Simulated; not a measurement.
# LiClF6, r2SCAN: a self-consistent calculation at fixed positions

Program: an electronic-structure code (development build), plane waves with its own PAW datasets. The cell is a known structure type with other elements put in, then strained and with its atoms displaced. It was generated, and needn't be a real material.

## Input

Lengths are in Å, energies in eV and positions fractional. Keys for the starting density, mixing and convergence are left out.

```yaml
crystal:
  lattice:
    - [5.010759, -0.001451, 0.005686]
    - [-2.506637, 4.324169, 0.009957]
    - [0.005956, -2.868989, 4.454883]
  atoms:
    - { symbol: Li, position: [0.479788, 0.986965, 0.495235] }
    - { symbol: Cl, position: [0.003413, 0.007534, 0.012587] }
    - { symbol: F, position: [0.388448, 0.201589, 0.23031] }
    - { symbol: F, position: [0.023731, 0.410621, 0.227067] }
    - { symbol: F, position: [0.807745, 0.83463, 0.235432] }
    - { symbol: F, position: [0.578429, 0.75352, 0.764786] }
    - { symbol: F, position: [0.979214, 0.583146, 0.762668] }
    - { symbol: F, position: [0.208988, 0.162084, 0.754895] }
kpoints:
  mp_grid: { grid: [4, 5, 4], shift: [0.5, 0.0, 0.5] }
magnetization:
  spin_polarized: false
scf:
  occupations: { method: fermi_dirac }
  lower_state_search: "off"
hamiltonian:
  pseudopotentials: { kind: paw }
  xc: r2scan
basis:
  ecutwfc: 500
```

## Result

- Free energy: -6138.6531 eV per cell, -767.3316 eV per atom (its zero depends on the PAW datasets)
- Energy extrapolated to zero smearing: -6138.6531 eV per cell
- Valence electrons: 52
- k-points at the start of the run: 40
- Spin: not polarised

Electrons near each atom are the smooth valence density's integral over a sphere (radii in Å: Li 1.40, Cl 1.28, F 0.96). The spheres may overlap, only waves up to 11 Å⁻¹ are summed, and the values aren't ionic charges.

| Atom | Electrons |
|---|---|
| Li 1 | 2.43 |
| Cl 2 | 6.84 |
| F 3 | 6.67 |
| F 4 | 6.69 |
| F 5 | 6.65 |
| F 6 | 6.63 |
| F 7 | 6.65 |
| F 8 | 6.63 |

Long-wave Fourier components of the smooth valence density, as its integral over the cell times exp(-iG·r), in electrons:

| h k l | d, Å | Re | Im |
|---|---|---|---|
| 0 0 1 | 4.463 | 5.92 | -0.11 |
| 1 0 0 | 4.130 | 7.98 | -1.73 |
| 1 -1 0 | 4.127 | 9.76 | -0.66 |
| 0 1 -1 | 4.107 | 9.31 | 1.69 |
| 0 1 0 | 3.642 | 3.53 | 0.16 |
| 1 -1 1 | 3.638 | 5.30 | 0.14 |
| 1 0 -1 | 3.630 | 3.07 | 1.68 |
| 1 0 1 | 2.656 | 7.04 | -0.97 |
| 1 -1 -1 | 2.651 | 4.70 | 0.37 |
| 0 1 -2 | 2.639 | 7.90 | 0.24 |
| 2 -1 0 | 2.505 | -10.3 | -0.12 |
| 1 -2 1 | 2.499 | -7.77 | -0.14 |
| 1 1 -1 | 2.498 | -8.56 | -0.88 |
| 0 1 1 | 2.283 | -5.94 | -1.69 |

This state isn't known to be the ground state.
